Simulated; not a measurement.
# Ag2O2Ni, PBE with spin-orbit coupling: a self-consistent calculation at fixed positions

Program: an electronic-structure code (development build), plane waves with its own PAW datasets. The cell is strained, with displaced atoms. It was generated, and needn't be a real material.

## Input

Lengths are in Å, energies in eV and positions fractional. Keys for the starting density, mixing and convergence are left out.

```yaml
crystal:
  lattice:
    - [2.891293, -0.021454, 0.086743]
    - [-1.464227, 2.48825, -0.04495]
    - [-1.212858, 0.831546, 7.710994]
  atoms:
    - { symbol: Ag, position: [0.245531, 0.81189, 0.616025] }
    - { symbol: Ag, position: [0.866367, 0.272608, 0.351485] }
    - { symbol: O, position: [0.40078, 0.65373, 0.120692] }
    - { symbol: O, position: [0.618547, 0.405486, 0.867478] }
    - { symbol: Ni, position: [0.980487, 0.020223, 0.000988], spin: 2, spin_axis: [0.99952, -0.00742, 0.02999] }
kpoints:
  mp_grid: { grid: [7, 7, 3], shift: [0.0, 0.0, 0.5] }
magnetization:
  noncollinear: true
  spin_orbit: true
scf:
  occupations: { method: fermi_dirac }
hamiltonian:
  pseudopotentials: { kind: paw_fr }
  xc: pbe
basis:
  ecutwfc: 420
```

## Result

- Free energy: -22157.1396 eV per cell, -4431.4279 eV per atom (its zero depends on the PAW datasets)
- Energy extrapolated to zero smearing: -22157.1061 eV per cell
- Valence electrons: 68
- k-points at the start of the run: 147
- Spin: spinor wavefunctions
- Total spin moment of the cell: about (0.6, 0.0, 0.0) μB

Electrons near each atom are the smooth valence density's integral over a sphere (radii in Å: Ag 1.40, O 0.95, Ni 1.38). The spheres may overlap, only waves up to 11 Å⁻¹ are summed, and the values aren't ionic charges. The spin moments are the program's own, under a smooth weight round each atom that overlaps its neighbours', so an atom can show some of a neighbour's spin and they needn't add up to the total.

| Atom | Electrons | Spin moment (x, y, z), μB |
|---|---|---|
| Ag 1 | 18.18 | 0.00, 0.00, 0.00 |
| Ag 2 | 18.25 | 0.00, 0.00, 0.00 |
| O 3 | 5.73 | 0.12, 0.00, 0.00 |
| O 4 | 5.62 | 0.11, 0.00, 0.00 |
| Ni 5 | 18.79 | 0.48, 0.00, 0.02 |

Long-wave Fourier components of the smooth valence density, as the integral over the cell of the density times exp(-iG·r), in electrons:

| h k l | d, Å | Re | Im |
|---|---|---|---|
| 0 0 1 | 7.744 | 1.31 | -2.23 |
| 0 0 2 | 3.872 | 12.2 | -0.70 |
| 0 0 3 | 2.581 | 23.6 | 4.46 |
| 1 -1 -1 | 2.482 | 11.9 | 1.71 |
| 1 -1 0 | 2.481 | -6.16 | 4.73 |
| 1 0 0 | 2.478 | 13.7 | -0.90 |
| 0 1 0 | 2.463 | 9.28 | -1.22 |
| 0 1 1 | 2.422 | -4.95 | 1.19 |
| 1 0 -1 | 2.399 | -6.30 | 10.1 |
| 1 0 1 | 2.324 | 12.9 | -0.62 |
| 0 1 -1 | 2.279 | 16.5 | -4.41 |
| 1 -1 -2 | 2.261 | 14.6 | -0.49 |
| 1 -1 1 | 2.260 | 34.9 | 3.94 |
| 0 1 2 | 2.186 | 34.2 | -3.21 |

This state isn't known to be the ground state.
